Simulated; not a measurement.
# O8GaAu2Rb, r2SCAN with spin-orbit coupling: a self-consistent calculation at fixed positions

Program: an electronic-structure code (development build), plane waves with its own PAW datasets. The cell is a known structure type with other elements put in, at an estimated volume. It was generated, and needn't be a real material.

## Input

Lengths are in Å, energies in eV and positions fractional. Keys for the starting density, mixing and convergence are left out.

```yaml
crystal:
  lattice:
    - [5.817388, 0.0, 0.0]
    - [-2.908694, 5.038007, 0.0]
    - [0.0, 0.0, 7.568581]
  atoms:
    - { symbol: O, position: [0.3333, 0.6667, 0.5] }
    - { symbol: O, position: [0.6667, 0.3333, 0.5] }
    - { symbol: Ga, position: [0.0, 0.0, 0.0] }
    - { symbol: Au, position: [0.3333, 0.6667, 0.244] }
    - { symbol: Au, position: [0.6667, 0.3333, 0.756] }
    - { symbol: O, position: [0.16, 0.84, 0.19] }
    - { symbol: O, position: [0.16, 0.32, 0.19] }
    - { symbol: O, position: [0.68, 0.84, 0.19] }
    - { symbol: O, position: [0.84, 0.16, 0.81] }
    - { symbol: O, position: [0.32, 0.16, 0.81] }
    - { symbol: O, position: [0.84, 0.68, 0.81] }
    - { symbol: Rb, position: [0.0, 0.0, 0.5] }
kpoints:
  mp_grid: { grid: [4, 4, 3], shift: [0.0, 0.0, 0.0] }
magnetization:
  noncollinear: true
  spin_orbit: true
scf:
  occupations: { method: cold, width: 0.1954 }
hamiltonian:
  pseudopotentials: { kind: paw_fr }
  xc: r2scan
basis:
  ecutwfc: 500
```

## Result

- Free energy: -37862.9445 eV per cell, -3155.2454 eV per atom (its zero depends on the PAW datasets)
- Energy extrapolated to zero smearing: -37862.9471 eV per cell
- Valence electrons: 108
- k-points at the start of the run: 17
- Spin: spinor wavefunctions, with every site's spin moment under 0.01 μB

Electrons near each atom are the smooth valence density's integral over a sphere (radii in Å: O 0.95, Ga 1.40, Au 1.40, Rb 1.40). The spheres may overlap, only waves up to 11 Å⁻¹ are summed, and the values aren't ionic charges.

| Atom | Electrons |
|---|---|
| O 1 | 5.44 |
| O 2 | 5.44 |
| Ga 3 | 11.79 |
| Au 4 | 18.94 |
| Au 5 | 18.94 |
| O 6 | 5.67 |
| O 7 | 5.67 |
| O 8 | 5.67 |
| O 9 | 5.67 |
| O 10 | 5.67 |
| O 11 | 5.67 |
| Rb 12 | 7.51 |

Long-wave Fourier components of the smooth valence density, as its integral over the cell times exp(-iG·r), in electrons:

| h k l | d, Å | Re | Im |
|---|---|---|---|
| 0 0 1 | 7.569 | 6.52 | 0.00 |
| 1 0 0 | 5.038 | 3.72 | 0.00 |
| 0 1 0 | 5.038 | 3.72 | 0.00 |
| 1 -1 0 | 5.038 | 3.69 | 0.00 |
| 1 0 1 | 4.194 | -20.5 | 0.00 |
| 1 0 -1 | 4.194 | 43.6 | 0.00 |
| 0 1 1 | 4.194 | 43.6 | 0.00 |
| 0 1 -1 | 4.194 | -20.5 | 0.00 |
| 1 -1 1 | 4.194 | 43.6 | 0.00 |
| 1 -1 -1 | 4.194 | -20.4 | 0.00 |
| 0 0 2 | 3.784 | -23.2 | 0.00 |
| 0 1 2 | 3.026 | 22.1 | 0.00 |
| 0 1 -2 | 3.026 | 9.63 | 0.00 |
| 1 0 2 | 3.026 | 9.63 | 0.00 |

This state isn't known to be the ground state.
